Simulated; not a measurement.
# Nd2Sb4Cu2, PBE: a self-consistent calculation at fixed positions

Program: an electronic-structure code (development build), plane waves with its own PAW datasets. The cell is strained, with displaced atoms. It was generated, and needn't be a real material.

## Input

Lengths are in Å, energies in eV and positions fractional. Keys for the starting density, mixing and convergence are left out.

```yaml
crystal:
  lattice:
    - [4.274394, -0.05783, -0.02282]
    - [-0.05783, 4.228476, -0.051894]
    - [-0.053557, -0.121794, 10.037377]
  atoms:
    - { symbol: Nd, position: [0.218552, 0.203994, 0.271238] }
    - { symbol: Nd, position: [0.745985, 0.776873, 0.772629] }
    - { symbol: Sb, position: [0.253653, 0.268439, 0.678433] }
    - { symbol: Sb, position: [0.743836, 0.743872, 0.29605] }
    - { symbol: Sb, position: [0.658411, 0.301957, 0.493942] }
    - { symbol: Sb, position: [0.289367, 0.75891, 0.498931] }
    - { symbol: Cu, position: [0.762784, 0.267884, 0.03526] }
    - { symbol: Cu, position: [0.214544, 0.758981, 0.010027] }
kpoints:
  mp_grid: { grid: [4, 4, 2], shift: [0.5, 0.0, 0.0] }
magnetization:
  spin_polarized: false
scf:
  occupations: { method: fermi_dirac }
  lower_state_search: "off"
hamiltonian:
  pseudopotentials: { kind: paw }
  xc: pbe
basis:
  ecutwfc: 420
```

## Result

- Free energy: -53843.0057 eV per cell, -6730.3757 eV per atom (its zero depends on the PAW datasets)
- Energy extrapolated to zero smearing: -53842.4426 eV per cell
- Valence electrons: 126
- k-points at the start of the run: 16
- Spin: not polarised

Electrons near each atom are the smooth valence density's integral over a sphere (radii in Å: Nd 1.40, Sb 1.40, Cu 1.40). The spheres may overlap, only waves up to 11 Å⁻¹ are summed, and the values aren't ionic charges.

| Atom | Electrons |
|---|---|
| Nd 1 | 11.80 |
| Nd 2 | 11.57 |
| Sb 3 | 13.46 |
| Sb 4 | 13.40 |
| Sb 5 | 13.63 |
| Sb 6 | 13.57 |
| Cu 7 | 18.15 |
| Cu 8 | 18.15 |

Long-wave Fourier components of the smooth valence density, as its integral over the cell times exp(-iG·r), in electrons:

| h k l | d, Å | Re | Im |
|---|---|---|---|
| 0 0 1 | 10.035 | -1.84 | -6.73 |
| 0 0 2 | 5.017 | 19.0 | -5.61 |
| 1 0 0 | 4.273 | -2.99 | -1.04 |
| 0 1 0 | 4.226 | -1.39 | 0.88 |
| 1 0 -1 | 3.947 | 7.48 | 7.39 |
| 0 1 -1 | 3.930 | 2.08 | 5.08 |
| 1 0 1 | 3.916 | 19.1 | 3.33 |
| 0 1 1 | 3.861 | 2.97 | 2.42 |
| 0 0 3 | 3.345 | 24.6 | -9.37 |
| 0 1 -2 | 3.272 | 11.2 | -2.35 |
| 1 0 -2 | 3.271 | 4.66 | -3.36 |
| 1 0 2 | 3.235 | -12.1 | -5.48 |
| 0 1 2 | 3.194 | -21.6 | 1.60 |
| 1 -1 0 | 3.047 | -12.0 | -8.37 |

This state isn't known to be the ground state.
